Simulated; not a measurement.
# GaMn3N, Hartree-Fock: a self-consistent calculation at fixed positions

Program: an electronic-structure code (development build), plane waves with its own PAW datasets. The cell is a known structure type with other elements put in, then strained and with its atoms displaced. It was generated, and needn't be a real material.

## Input

Lengths are in Å, energies in eV and positions fractional. Keys for the starting density, mixing and convergence are left out.

```yaml
crystal:
  lattice:
    - [3.906524, 0.013821, -0.067049]
    - [0.013821, 3.758344, 0.078324]
    - [-0.067049, 0.078324, 3.995593]
  atoms:
    - { symbol: Ga, position: [0.99162, 0.040732, 0.996111] }
    - { symbol: Mn, position: [0.989082, 0.454769, 0.507978], spin: 4.5 }
    - { symbol: Mn, position: [0.543922, 0.060817, 0.479262], spin: -4.5 }
    - { symbol: Mn, position: [0.501996, 0.517463, 0.033613], spin: 4.5 }
    - { symbol: "N", position: [0.456703, 0.472628, 0.46375] }
kpoints:
  mp_grid: { grid: [5, 5, 5], shift: [0, 0, 0] }
magnetization:
  spin_polarized: true
scf:
  occupations: { method: fermi_dirac }
hamiltonian:
  pseudopotentials: { kind: paw }
  xc: hf
basis:
  ecutwfc: 420
```

## Result

- Free energy: -15724.5731 eV per cell, -3144.9146 eV per atom (its zero depends on the PAW datasets)
- Energy extrapolated to zero smearing: -15724.5730 eV per cell
- Valence electrons: 63
- k-points at the start of the run: 63
- Spin: collinear
- Total spin moment of the cell: about -3.8 μB

Electrons near each atom are the smooth valence density's integral over a sphere (radii in Å: Ga 1.40, Mn 1.40, N 1.02). The spheres may overlap, only waves up to 11 Å⁻¹ are summed, and the values aren't ionic charges. The spin moments are the program's own, from other spheres that don't overlap.

| Atom | Electrons | Spin moment, μB |
|---|---|---|
| Ga 1 | 12.51 | 0.17 |
| Mn 2 | 14.98 | -3.84 |
| Mn 3 | 15.69 | -3.27 |
| Mn 4 | 15.09 | 3.68 |
| N 5 | 5.83 | 0.16 |

Long-wave Fourier components of the smooth valence density, as the integral over the cell of the density times exp(-iG·r), in electrons:

| h k l | d, Å | Re | Im |
|---|---|---|---|
| 0 0 1 | 3.991 | -5.53 | -4.14 |
| 1 0 0 | 3.905 | -5.01 | 3.63 |
| 0 1 0 | 3.756 | -6.01 | -9.66 |
| 1 0 -1 | 2.840 | 1.72 | -6.74 |
| 0 1 1 | 2.792 | 2.32 | 7.26 |
| 1 0 1 | 2.745 | 1.90 | 2.89 |
| 1 1 0 | 2.718 | 4.31 | 1.09 |
| 1 -1 0 | 2.696 | 1.95 | 4.95 |
| 0 1 -1 | 2.682 | 2.59 | 4.37 |
| 1 -1 -1 | 2.291 | 29.8 | 3.49 |
| 1 1 1 | 2.252 | 28.7 | -7.59 |
| 1 1 -1 | 2.241 | 26.8 | -4.22 |
| 1 -1 1 | 2.181 | 28.7 | 0.38 |
| 0 0 2 | 1.996 | 30.6 | -0.56 |

This state isn't known to be the ground state.
